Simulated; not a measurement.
# Rb4Ga4H8, a composed functional: a self-consistent calculation at fixed positions

Program: an electronic-structure code (development build), plane waves with its own PAW datasets. The cell is strained, with displaced atoms. It was generated, and needn't be a real material.

## Input

Lengths are in Å, energies in eV and positions fractional. Keys for the starting density, mixing and convergence are left out.

```yaml
crystal:
  lattice:
    - [7.474572, 0.020984, -0.014708]
    - [0.012623, 4.492688, 0.066016]
    - [-0.018838, 0.140557, 9.385732]
  atoms:
    - { symbol: Rb, position: [0.376283, 0.239604, 0.164829] }
    - { symbol: Rb, position: [0.127979, 0.738762, 0.662274] }
    - { symbol: Rb, position: [0.902607, 0.21739, 0.328654] }
    - { symbol: Rb, position: [0.593533, 0.727807, 0.816901] }
    - { symbol: Ga, position: [0.438357, 0.251991, 0.531274] }
    - { symbol: Ga, position: [0.005246, 0.798317, 0.04741] }
    - { symbol: Ga, position: [0.930144, 0.261605, 0.947037] }
    - { symbol: Ga, position: [0.567181, 0.72598, 0.438966] }
    - { symbol: H, position: [0.220523, 0.304799, 0.466209] }
    - { symbol: H, position: [0.31898, 0.764538, 0.966821] }
    - { symbol: H, position: [0.688517, 0.21907, 0.000495] }
    - { symbol: H, position: [0.769648, 0.752691, 0.530575] }
    - { symbol: H, position: [0.097268, 0.789229, 0.186248] }
    - { symbol: H, position: [0.373968, 0.242727, 0.705131] }
    - { symbol: H, position: [0.571401, 0.78495, 0.287253] }
    - { symbol: H, position: [0.89333, 0.26502, 0.78726] }
kpoints:
  mp_grid: { grid: [3, 4, 2], shift: [0.5, 0.0, 0.0] }
magnetization:
  spin_polarized: false
scf:
  occupations: { method: fermi_dirac, width: 0.0212 }
  lower_state_search: "off"
hamiltonian:
  pseudopotentials: { kind: paw }
  xc: { exchange: { slater: 0.82, rpbe: 0.18 }, correlation: lda }
basis:
  ecutwfc: 420
```

## Result

- Free energy: -27827.2703 eV per cell, -1739.2044 eV per atom (its zero depends on the PAW datasets)
- Energy extrapolated to zero smearing: -27827.2703 eV per cell
- Valence electrons: 96
- k-points at the start of the run: 14
- Spin: not polarised

Electrons near each atom are the smooth valence density's integral over a sphere (radii in Å: Rb 1.40, Ga 1.40, H 0.66). The spheres may overlap, only waves up to 11 Å⁻¹ are summed, and the values aren't ionic charges.

| Atom | Electrons |
|---|---|
| Rb 1 | 7.46 |
| Rb 2 | 7.45 |
| Rb 3 | 7.45 |
| Rb 4 | 7.48 |
| Ga 5 | 12.20 |
| Ga 6 | 12.27 |
| Ga 7 | 12.33 |
| Ga 8 | 12.42 |
| H 9 | 0.64 |
| H 10 | 0.57 |
| H 11 | 0.60 |
| H 12 | 0.62 |
| H 13 | 0.73 |
| H 14 | 0.64 |
| H 15 | 0.73 |
| H 16 | 0.69 |

Long-wave Fourier components of the smooth valence density, as its integral over the cell times exp(-iG·r), in electrons:

| h k l | d, Å | Re | Im |
|---|---|---|---|
| 0 0 1 | 9.383 | -0.56 | -1.33 |
| 1 0 0 | 7.474 | -0.09 | 2.61 |
| 1 0 -1 | 5.858 | 30.5 | 3.97 |
| 1 0 1 | 5.835 | 31.9 | 4.07 |
| 0 0 2 | 4.691 | 23.2 | 3.00 |
| 0 1 0 | 4.491 | 1.36 | -0.48 |
| 0 1 1 | 4.099 | -0.94 | -3.77 |
| 0 1 -1 | 4.005 | 8.49 | 2.86 |
| 1 0 -2 | 3.981 | 20.1 | 5.52 |
| 1 0 2 | 3.966 | -18.7 | -0.27 |
| 1 1 0 | 3.859 | 1.45 | -1.25 |
| 1 -1 0 | 3.840 | 7.82 | 0.18 |
| 2 0 0 | 3.737 | 32.5 | 6.94 |
| 1 1 1 | 3.599 | 11.2 | 0.64 |

This state isn't known to be the ground state.
